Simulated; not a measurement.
# Te2F8Cu2, a composed functional: a self-consistent calculation at fixed positions

Program: an electronic-structure code (development build), plane waves with its own PAW datasets. The cell is a known structure type with other elements put in, at an estimated volume. It was generated, and needn't be a real material.

## Input

Lengths are in Å, energies in eV and positions fractional. Keys for the starting density, mixing and convergence are left out.

```yaml
crystal:
  lattice:
    - [0.0, 5.67881649, 0.0]
    - [5.67881649, 0.0, 0.0]
    - [2.83940775, 2.83940775, -5.36986736]
  atoms:
    - { symbol: Te, position: [0.25, 0.25, 0.5] }
    - { symbol: Te, position: [0.75, 0.75, 0.5] }
    - { symbol: F, position: [0.7878, 0.2878, 0.754] }
    - { symbol: F, position: [0.2878, 0.4582, 0.754] }
    - { symbol: F, position: [0.4582, 0.9582, 0.754] }
    - { symbol: F, position: [0.9582, 0.7878, 0.754] }
    - { symbol: F, position: [0.7122, 0.5418, 0.246] }
    - { symbol: F, position: [0.2122, 0.7122, 0.246] }
    - { symbol: F, position: [0.0418, 0.2122, 0.246] }
    - { symbol: F, position: [0.5418, 0.0418, 0.246] }
    - { symbol: Cu, position: [0.5, 0.0, 0.0] }
    - { symbol: Cu, position: [0.0, 0.5, 0.0] }
kpoints:
  mp_grid: { grid: [4, 4, 4], shift: [0.0, 0.0, 0.5] }
magnetization:
  spin_polarized: false
scf:
  occupations: { method: fermi_dirac, width: 0.0207 }
  lower_state_search: "off"
hamiltonian:
  pseudopotentials: { kind: paw }
  xc: { exchange: r2scan, correlation: pbe }
basis:
  ecutwfc: 500
```

## Result

- Free energy: -33719.9071 eV per cell, -2809.9923 eV per atom (its zero depends on the PAW datasets)
- Energy extrapolated to zero smearing: -33719.9030 eV per cell
- Valence electrons: 126
- k-points at the start of the run: 11
- Spin: not polarised

Electrons near each atom are the smooth valence density's integral over a sphere (radii in Å: Te 1.40, F 0.96, Cu 1.40). The spheres may overlap, only waves up to 11 Å⁻¹ are summed, and the values aren't ionic charges.

| Atom | Electrons |
|---|---|
| Te 1 | 13.47 |
| Te 2 | 13.47 |
| F 3 | 6.71 |
| F 4 | 6.71 |
| F 5 | 6.71 |
| F 6 | 6.71 |
| F 7 | 6.71 |
| F 8 | 6.71 |
| F 9 | 6.71 |
| F 10 | 6.71 |
| Cu 11 | 19.23 |
| Cu 12 | 19.23 |

Long-wave Fourier components of the smooth valence density, as its integral over the cell times exp(-iG·r), in electrons:

| h k l | d, Å | Re | Im |
|---|---|---|---|
| 0 0 1 | 5.370 | 9.89 | 0.00 |
| 1 1 1 | 4.016 | -22.3 | 0.00 |
| 1 -1 0 | 4.016 | -22.3 | 0.00 |
| 1 1 0 | 3.216 | -49.5 | 0.00 |
| 1 1 2 | 3.216 | -49.5 | 0.00 |
| 1 -1 1 | 3.216 | -49.5 | 0.00 |
| 1 -1 -1 | 3.216 | -49.5 | 0.00 |
| 0 2 1 | 2.839 | 25.6 | 0.00 |
| 2 0 1 | 2.839 | 25.6 | 0.00 |
| 0 0 2 | 2.685 | 2.94 | 0.00 |
| 0 2 0 | 2.510 | 10.3 | 0.00 |
| 0 2 2 | 2.510 | 10.3 | 0.00 |
| 2 0 0 | 2.510 | 10.3 | 0.00 |
| 2 0 2 | 2.510 | 10.3 | 0.00 |

This state isn't known to be the ground state.
